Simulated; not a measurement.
# SSeSi2Zr2, r2SCAN: a self-consistent calculation at fixed positions

Program: an electronic-structure code (development build), plane waves with its own PAW datasets. The cell is a crystal's, with a point defect. It was generated, and needn't be a real material.

## Input

Lengths are in Å, energies in eV and positions fractional. Keys for the starting density, mixing and convergence are left out.

```yaml
crystal:
  lattice:
    - [3.556388, -0.003006, -0.108401]
    - [-0.003006, 3.59789, 0.007686]
    - [-0.246381, 0.017468, 7.541464]
  atoms:
    - { symbol: S, position: [0.062645, 0.463198, 0.625445] }
    - { symbol: Se, position: [0.525728, 0.986137, 0.395997] }
    - { symbol: Si, position: [0.985895, 0.967741, 0.991687] }
    - { symbol: Si, position: [0.512328, 0.486919, 0.99916] }
    - { symbol: Zr, position: [0.009812, 0.450392, 0.275169] }
    - { symbol: Zr, position: [0.531402, 0.990817, 0.725271] }
kpoints:
  mp_grid: { grid: [5, 5, 3], shift: [0.0, 0.5, 0.0] }
magnetization:
  spin_polarized: false
scf:
  occupations: { method: fermi_dirac }
  lower_state_search: "off"
hamiltonian:
  pseudopotentials: { kind: paw }
  xc: r2scan
basis:
  ecutwfc: 500
```

## Result

- Free energy: -16058.2028 eV per cell, -2676.3671 eV per atom (its zero depends on the PAW datasets)
- Energy extrapolated to zero smearing: -16058.1979 eV per cell
- Valence electrons: 54
- k-points at the start of the run: 38
- Spin: not polarised

Electrons near each atom are the smooth valence density's integral over a sphere (radii in Å: S 1.32, Se 1.40, Si 1.40, Zr 1.40). The spheres may overlap, only waves up to 11 Å⁻¹ are summed, and the values aren't ionic charges.

| Atom | Electrons |
|---|---|
| S 1 | 5.65 |
| Se 2 | 15.53 |
| Si 3 | 3.75 |
| Si 4 | 3.72 |
| Zr 5 | 10.26 |
| Zr 6 | 10.39 |

Long-wave Fourier components of the smooth valence density, as its integral over the cell times exp(-iG·r), in electrons:

| h k l | d, Å | Re | Im |
|---|---|---|---|
| 0 0 1 | 7.530 | -12.2 | -5.13 |
| 0 0 2 | 3.765 | -7.35 | 8.61 |
| 0 1 0 | 3.598 | 9.08 | -1.33 |
| 1 0 0 | 3.551 | -8.67 | 1.90 |
| 1 0 -1 | 3.293 | 6.74 | 3.36 |
| 0 1 1 | 3.252 | -8.33 | 3.68 |
| 0 1 -1 | 3.241 | -5.81 | -3.41 |
| 1 0 1 | 3.136 | 7.22 | -4.04 |
| 1 0 -2 | 2.669 | -0.63 | 8.38 |
| 0 1 2 | 2.607 | 1.56 | 10.2 |
| 0 1 -2 | 2.596 | 3.08 | -7.15 |
| 1 -1 0 | 2.529 | -18.7 | 6.25 |
| 1 1 0 | 2.526 | -19.6 | 0.69 |
| 0 0 3 | 2.510 | 10.0 | -7.51 |

This state isn't known to be the ground state.
